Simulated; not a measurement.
# Co2F6K2, LDA: a self-consistent calculation at fixed positions

Program: an electronic-structure code (development build), plane waves with its own PAW datasets. The cell is a known structure type with other elements put in, at an estimated volume. It was generated, and needn't be a real material.

## Input

Lengths are in Å, energies in eV and positions fractional. Keys for the starting density, mixing and convergence are left out.

```yaml
crystal:
  lattice:
    - [0.0, 4.19931397, 4.19931397]
    - [4.19931397, 0.0, 4.19931397]
    - [4.19931397, 4.19931397, 0.0]
  atoms:
    - { symbol: Co, position: [0.0, 0.0, 0.0], spin: 3.0 }
    - { symbol: Co, position: [0.5, 0.5, 0.5], spin: -3.0 }
    - { symbol: F, position: [0.75, 0.25, 0.25] }
    - { symbol: F, position: [0.25, 0.75, 0.75] }
    - { symbol: F, position: [0.25, 0.75, 0.25] }
    - { symbol: F, position: [0.75, 0.25, 0.75] }
    - { symbol: F, position: [0.25, 0.25, 0.75] }
    - { symbol: F, position: [0.75, 0.75, 0.25] }
    - { symbol: K, position: [0.25, 0.25, 0.25] }
    - { symbol: K, position: [0.75, 0.75, 0.75] }
kpoints:
  mp_grid: { grid: [4, 4, 4], shift: [0.0, 0.0, 0.0] }
magnetization:
  spin_polarized: true
scf:
  occupations: { method: fermi_dirac, width: 0.02 }
hamiltonian:
  pseudopotentials: { kind: paw }
  xc: lda
basis:
  ecutwfc: 420
```

## Result

- Free energy: -17884.1541 eV per cell, -1788.4154 eV per atom (its zero depends on the PAW datasets)
- Energy extrapolated to zero smearing: -17884.1182 eV per cell
- Valence electrons: 94
- k-points at the start of the run: 8
- Spin: collinear
- Total spin moment of the cell: about 0.0 μB

Electrons near each atom are the smooth valence density's integral over a sphere (radii in Å: Co 1.39, F 0.96, K 1.40). The spheres may overlap, only waves up to 11 Å⁻¹ are summed, and the values aren't ionic charges. The spin moments are the program's own, from other spheres that don't overlap.

| Atom | Electrons | Spin moment, μB |
|---|---|---|
| Co 1 | 16.28 | 2.46 |
| Co 2 | 16.28 | -2.46 |
| F 3 | 6.65 | 0.00 |
| F 4 | 6.65 | 0.00 |
| F 5 | 6.65 | 0.00 |
| F 6 | 6.65 | 0.00 |
| F 7 | 6.65 | 0.00 |
| F 8 | 6.65 | 0.00 |
| K 9 | 7.81 | 0.00 |
| K 10 | 7.81 | 0.00 |

Long-wave Fourier components of the smooth valence density, as its integral over the cell times exp(-iG·r), in electrons:

| h k l | d, Å | Re | Im |
|---|---|---|---|
| 0 1 1 | 4.199 | 27.9 | 0.00 |
| 1 0 1 | 4.199 | 27.9 | 0.00 |
| 1 1 0 | 4.199 | 27.9 | 0.00 |
| 0 1 -1 | 2.969 | 23.7 | 0.00 |
| 1 0 -1 | 2.969 | 23.7 | 0.00 |
| 1 1 2 | 2.969 | 23.7 | 0.00 |
| 1 2 1 | 2.969 | 23.7 | 0.00 |
| 1 -1 0 | 2.969 | 23.7 | 0.00 |
| 2 1 1 | 2.969 | 23.7 | 0.00 |
| 0 0 2 | 2.425 | -14.4 | 0.00 |
| 0 2 0 | 2.425 | -14.4 | 0.00 |
| 2 0 0 | 2.425 | -14.4 | 0.00 |
| 2 2 2 | 2.425 | -14.4 | 0.00 |
| 0 2 2 | 2.100 | 51.3 | 0.00 |

This state isn't known to be the ground state.
